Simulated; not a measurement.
# LaSb, a composed functional: a self-consistent calculation at fixed positions

Program: an electronic-structure code (development build), plane waves with its own PAW datasets. The cell is strained, with displaced atoms. It was generated, and needn't be a real material.

## Input

Lengths are in Å, energies in eV and positions fractional. Keys for the starting density, mixing and convergence are left out.

```yaml
crystal:
  lattice:
    - [0.032399, 3.229738, 3.285273]
    - [3.387642, -0.075676, 3.393347]
    - [3.342845, 3.293016, -0.030879]
  atoms:
    - { symbol: La, position: [0.027911, 0.997053, 0.004267] }
    - { symbol: Sb, position: [0.520361, 0.53868, 0.473339] }
kpoints:
  mp_grid: { grid: [5, 5, 5], shift: [0.0, 0.5, 0.0] }
magnetization:
  spin_polarized: false
scf:
  occupations: { method: fermi_dirac }
  lower_state_search: "off"
hamiltonian:
  pseudopotentials: { kind: paw }
  xc: { exchange: slater, correlation: vwn5 }
basis:
  ecutwfc: 420
```

## Result

- Free energy: -12415.4525 eV per cell, -6207.7262 eV per atom (its zero depends on the PAW datasets)
- Energy extrapolated to zero smearing: -12415.4486 eV per cell
- Valence electrons: 26
- k-points at the start of the run: 63
- Spin: not polarised

Electrons near each atom are the smooth valence density's integral over a sphere (radii in Å: La 1.40, Sb 1.40). The spheres may overlap, only waves up to 11 Å⁻¹ are summed, and the values aren't ionic charges.

| Atom | Electrons |
|---|---|
| La 1 | 8.12 |
| Sb 2 | 13.24 |

Long-wave Fourier components of the smooth valence density, as its integral over the cell times exp(-iG·r), in electrons:

| h k l | d, Å | Re | Im |
|---|---|---|---|
| 0 1 0 | 3.937 | -4.79 | 2.75 |
| 0 0 1 | 3.869 | -4.95 | -1.96 |
| 1 1 1 | 3.819 | -4.97 | 1.14 |
| 1 0 0 | 3.771 | -5.09 | 0.39 |
| 1 1 0 | 3.352 | 13.7 | -4.28 |
| 0 1 1 | 3.348 | 14.4 | -0.78 |
| 1 0 1 | 3.297 | 14.1 | -0.52 |
| 0 1 -1 | 2.401 | 9.08 | -2.73 |
| 1 2 1 | 2.397 | 8.94 | -3.49 |
| 1 -1 0 | 2.353 | 9.31 | 0.33 |
| 1 1 2 | 2.346 | 9.30 | -0.75 |
| 1 0 -1 | 2.342 | 9.02 | -2.38 |
| 2 1 1 | 2.303 | 8.59 | -3.02 |
| 1 2 0 | 2.055 | -3.24 | 3.22 |

This state isn't known to be the ground state.
